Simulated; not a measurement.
# AsN, r2SCAN: a self-consistent calculation at fixed positions

Program: an electronic-structure code (development build), plane waves with its own PAW datasets. The cell is a known structure type with other elements put in, then strained and with its atoms displaced. It was generated, and needn't be a real material.

## Input

Lengths are in Å, energies in eV and positions fractional. Keys for the starting density, mixing and convergence are left out.

```yaml
crystal:
  lattice:
    - [0.007894, 2.305343, 2.311763]
    - [2.307171, 0.028015, 2.291642]
    - [2.35712, 2.335171, -0.021934]
  atoms:
    - { symbol: As, position: [0.001142, 0.992648, 0.004695] }
    - { symbol: "N", position: [0.548582, 0.528445, 0.521135] }
kpoints:
  mp_grid: { grid: [7, 7, 7], shift: [0.0, 0.5, 0.5] }
magnetization:
  spin_polarized: false
scf:
  occupations: { method: fermi_dirac, width: 0.0253 }
  lower_state_search: "off"
hamiltonian:
  pseudopotentials: { kind: paw }
  xc: r2scan
basis:
  ecutwfc: 500
```

## Result

- Free energy: -5247.3551 eV per cell, -2623.6776 eV per atom (its zero depends on the PAW datasets)
- Energy extrapolated to zero smearing: -5247.3549 eV per cell
- Valence electrons: 20
- k-points at the start of the run: 172
- Spin: not polarised

Electrons near each atom are the smooth valence density's integral over a sphere (radii in Å: As 1.40, N 1.02). The spheres may overlap, only waves up to 11 Å⁻¹ are summed, and the values aren't ionic charges.

| Atom | Electrons |
|---|---|
| As 1 | 13.92 |
| N 2 | 4.72 |

Long-wave Fourier components of the smooth valence density, as its integral over the cell times exp(-iG·r), in electrons:

| h k l | d, Å | Re | Im |
|---|---|---|---|
| 0 0 1 | 2.713 | 6.22 | 0.12 |
| 1 1 1 | 2.679 | 6.70 | 1.77 |
| 1 0 0 | 2.667 | 6.27 | 0.81 |
| 0 1 0 | 2.636 | 6.14 | 0.93 |
| 0 1 1 | 2.327 | 10.7 | -0.70 |
| 1 1 0 | 2.312 | 10.5 | -0.94 |
| 1 0 1 | 2.306 | 10.5 | -1.44 |
| 1 1 2 | 1.659 | 6.79 | -1.03 |
| 1 0 -1 | 1.655 | 7.12 | -0.10 |
| 0 1 -1 | 1.633 | 6.97 | 0.37 |
| 2 1 1 | 1.632 | 6.46 | -1.00 |
| 1 2 1 | 1.626 | 6.53 | -0.58 |
| 1 -1 0 | 1.618 | 6.87 | -0.46 |
| 0 1 2 | 1.418 | 4.00 | 0.24 |

This state isn't known to be the ground state.
